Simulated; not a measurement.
# Ru4Al2Nb2, a composed functional: a self-consistent calculation at fixed positions

Program: an electronic-structure code (development build), plane waves with its own PAW datasets. The cell is strained, with displaced atoms. It was generated, and needn't be a real material.

## Input

Lengths are in Å, energies in eV and positions fractional. Keys for the starting density, mixing and convergence are left out.

```yaml
crystal:
  lattice:
    - [-2.932645, -0.18649, 3.024478]
    - [3.062731, 0.052426, 3.154564]
    - [0.238916, 6.164352, -0.134065]
  atoms:
    - { symbol: Ru, position: [0.006798, 0.497653, 0.236098] }
    - { symbol: Ru, position: [0.537644, 0.003321, 0.726068] }
    - { symbol: Ru, position: [0.990552, 0.510795, 0.757096] }
    - { symbol: Ru, position: [0.470697, 0.026152, 0.23435] }
    - { symbol: Al, position: [0.024089, 0.992653, 0.997177] }
    - { symbol: Al, position: [0.529506, 0.503437, 0.486341] }
    - { symbol: Nb, position: [0.008713, 0.001001, 0.537995] }
    - { symbol: Nb, position: [0.490242, 0.538922, 0.00945] }
kpoints:
  mp_grid: { grid: [4, 4, 3], shift: [0.0, 0.0, 0.0] }
magnetization:
  spin_polarized: false
scf:
  occupations: { method: fermi_dirac }
  lower_state_search: "off"
hamiltonian:
  pseudopotentials: { kind: paw }
  xc: { exchange: { rpw86: 0.68, b88: 0.32 }, correlation: pbe }
basis:
  ecutwfc: 420
```

## Result

- Free energy: -33914.4788 eV per cell, -4239.3099 eV per atom (its zero depends on the PAW datasets)
- Energy extrapolated to zero smearing: -33914.4506 eV per cell
- Valence electrons: 96
- k-points at the start of the run: 26
- Spin: not polarised

Electrons near each atom are the smooth valence density's integral over a sphere (radii in Å: Ru 1.40, Al 1.40, Nb 1.40). The spheres may overlap, only waves up to 11 Å⁻¹ are summed, and the values aren't ionic charges.

| Atom | Electrons |
|---|---|
| Ru 1 | 15.45 |
| Ru 2 | 15.62 |
| Ru 3 | 15.56 |
| Ru 4 | 15.46 |
| Al 5 | 2.83 |
| Al 6 | 2.64 |
| Nb 7 | 11.79 |
| Nb 8 | 11.76 |

Long-wave Fourier components of the smooth valence density, as the integral over the cell of the density times exp(-iG·r), in electrons:

| h k l | d, Å | Re | Im |
|---|---|---|---|
| 0 0 1 | 6.145 | 1.44 | 1.71 |
| 0 1 0 | 4.394 | 0.15 | 0.67 |
| 1 0 0 | 4.199 | 0.54 | -0.19 |
| 0 1 1 | 3.619 | -18.3 | 4.52 |
| 1 0 -1 | 3.617 | -6.24 | -3.80 |
| 0 1 -1 | 3.531 | -13.3 | -0.63 |
| 1 0 1 | 3.334 | -16.8 | 1.60 |
| 1 1 0 | 3.085 | -24.4 | 0.78 |
| 0 0 2 | 3.073 | -24.5 | -9.73 |
| 1 -1 0 | 2.989 | -23.5 | -0.43 |
| 1 1 -1 | 2.809 | 1.63 | -2.48 |
| 1 -1 -1 | 2.776 | 2.33 | 0.70 |
| 1 1 1 | 2.708 | -2.89 | 0.28 |
| 1 -1 1 | 2.607 | -3.70 | 2.16 |

This state isn't known to be the ground state.
